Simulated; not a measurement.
# Ca4Bi2, a composed functional: a self-consistent calculation at fixed positions

Program: an electronic-structure code (development build), plane waves with its own PAW datasets. The cell matches entry 9008354 of the Crystallography Open Database, at 1.007 times its volume per atom.

## Input

Lengths are in Å, energies in eV and positions fractional. Keys for the starting density, mixing and convergence are left out.

```yaml
crystal:
  lattice:
    - [-2.36526561, 2.36526561, 8.28845194]
    - [2.36526561, -2.36526561, 8.28845194]
    - [2.36526561, 2.36526561, -8.28845194]
  atoms:
    - { symbol: Ca, position: [0.5, 0.0, 0.5] }
    - { symbol: Ca, position: [0.0, 0.5, 0.5] }
    - { symbol: Ca, position: [0.334, 0.334, 0.0] }
    - { symbol: Ca, position: [0.666, 0.666, 0.0] }
    - { symbol: Bi, position: [0.14, 0.14, 0.0] }
    - { symbol: Bi, position: [0.86, 0.86, 0.0] }
kpoints:
  mp_grid: { grid: [4, 4, 5], shift: [0.0, 0.0, 0.0] }
magnetization:
  spin_polarized: false
scf:
  occupations: { method: fermi_dirac, width: 0.0244 }
  lower_state_search: "off"
hamiltonian:
  pseudopotentials: { kind: paw }
  xc: { exchange: { rpw86: 0.78, slater: 0.22 }, correlation: pbe }
basis:
  ecutwfc: 420
```

## Result

- Free energy: -32019.8641 eV per cell, -5336.6440 eV per atom (its zero depends on the PAW datasets)
- Energy extrapolated to zero smearing: -32019.8624 eV per cell
- Valence electrons: 70
- k-points at the start of the run: 27
- Spin: not polarised

Electrons near each atom are the smooth valence density's integral over a sphere (radii in Å: Ca 1.40, Bi 1.40). The spheres may overlap, only waves up to 11 Å⁻¹ are summed, and the values aren't ionic charges.

| Atom | Electrons |
|---|---|
| Ca 1 | 8.50 |
| Ca 2 | 8.50 |
| Ca 3 | 8.41 |
| Ca 4 | 8.41 |
| Bi 5 | 13.03 |
| Bi 6 | 13.03 |

Long-wave Fourier components of the smooth valence density, as its integral over the cell times exp(-iG·r), in electrons:

| h k l | d, Å | Re | Im |
|---|---|---|---|
| 1 1 -1 | 8.289 | 4.10 | 0.00 |
| 0 1 0 | 4.549 | 6.72 | 0.00 |
| 0 1 -1 | 4.549 | 6.72 | 0.00 |
| 1 0 0 | 4.549 | 6.72 | 0.00 |
| 1 0 -1 | 4.549 | 6.72 | 0.00 |
| 2 2 -2 | 4.144 | -12.7 | 0.00 |
| 1 2 -2 | 3.594 | -3.96 | 0.00 |
| 1 2 -1 | 3.594 | -3.96 | 0.00 |
| 2 1 -2 | 3.594 | -3.96 | 0.00 |
| 2 1 -1 | 3.594 | -3.96 | 0.00 |
| 0 0 1 | 3.345 | 17.9 | 0.00 |
| 1 -1 0 | 3.345 | 17.9 | 0.00 |
| 0 2 -1 | 3.102 | -20.1 | 0.00 |
| 1 1 0 | 3.102 | -20.1 | 0.00 |

This state isn't known to be the ground state.
